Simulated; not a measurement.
# Pt3Tb, a composed functional: a self-consistent calculation at fixed positions

Program: an electronic-structure code (development build), plane waves with its own PAW datasets. The cell is a known structure type with other elements put in, at an estimated volume. It was generated, and needn't be a real material.

## Input

Lengths are in Å, energies in eV and positions fractional. Keys for the starting density, mixing and convergence are left out.

```yaml
crystal:
  lattice:
    - [4.122419, 0.0, 0.0]
    - [0.0, 4.122419, 0.0]
    - [0.0, 0.0, 4.122419]
  atoms:
    - { symbol: Pt, position: [0.0, 0.5, 0.5] }
    - { symbol: Pt, position: [0.5, 0.0, 0.5] }
    - { symbol: Pt, position: [0.5, 0.5, 0.0] }
    - { symbol: Tb, position: [0.0, 0.0, 0.0] }
kpoints:
  mp_grid: { grid: [5, 5, 5], shift: [0.5, 0.5, 0.5] }
magnetization:
  spin_polarized: false
scf:
  occupations: { method: fermi_dirac }
  lower_state_search: standard
hamiltonian:
  pseudopotentials: { kind: paw }
  xc: { exchange: r2scan, correlation: pbesol }
basis:
  ecutwfc: 500
```

## Result

- Free energy: -47617.9063 eV per cell, -11904.4766 eV per atom (its zero depends on the PAW datasets)
- Energy extrapolated to zero smearing: -47617.8531 eV per cell
- Valence electrons: 73
- k-points at the start of the run: 63 (the crystal's symmetry wasn't imposed)
- Spin: not polarised

Electrons near each atom are the smooth valence density's integral over a sphere (radii in Å: Pt 1.40, Tb 1.40). The spheres may overlap, only waves up to 11 Å⁻¹ are summed, and the values aren't ionic charges.

| Atom | Electrons |
|---|---|
| Pt 1 | 17.04 |
| Pt 2 | 17.04 |
| Pt 3 | 17.04 |
| Tb 4 | 16.98 |

Long-wave Fourier components of the smooth valence density, as its integral over the cell times exp(-iG·r), in electrons:

| h k l | d, Å | Re | Im |
|---|---|---|---|
| 0 0 1 | 4.122 | 0.48 | 0.00 |
| 0 1 0 | 4.122 | 0.48 | 0.00 |
| 1 0 0 | 4.122 | 0.48 | 0.00 |
| 0 1 1 | 2.915 | 0.67 | 0.00 |
| 0 1 -1 | 2.915 | 0.67 | 0.00 |
| 1 0 1 | 2.915 | 0.67 | 0.00 |
| 1 0 -1 | 2.915 | 0.67 | 0.00 |
| 1 1 0 | 2.915 | 0.67 | 0.00 |
| 1 -1 0 | 2.915 | 0.67 | 0.00 |
| 1 1 1 | 2.380 | 34.5 | 0.00 |
| 1 1 -1 | 2.380 | 34.5 | 0.00 |
| 1 -1 1 | 2.380 | 34.5 | 0.00 |
| 1 -1 -1 | 2.380 | 34.5 | 0.00 |
| 0 0 2 | 2.061 | 28.1 | 0.00 |

This state isn't known to be the ground state.
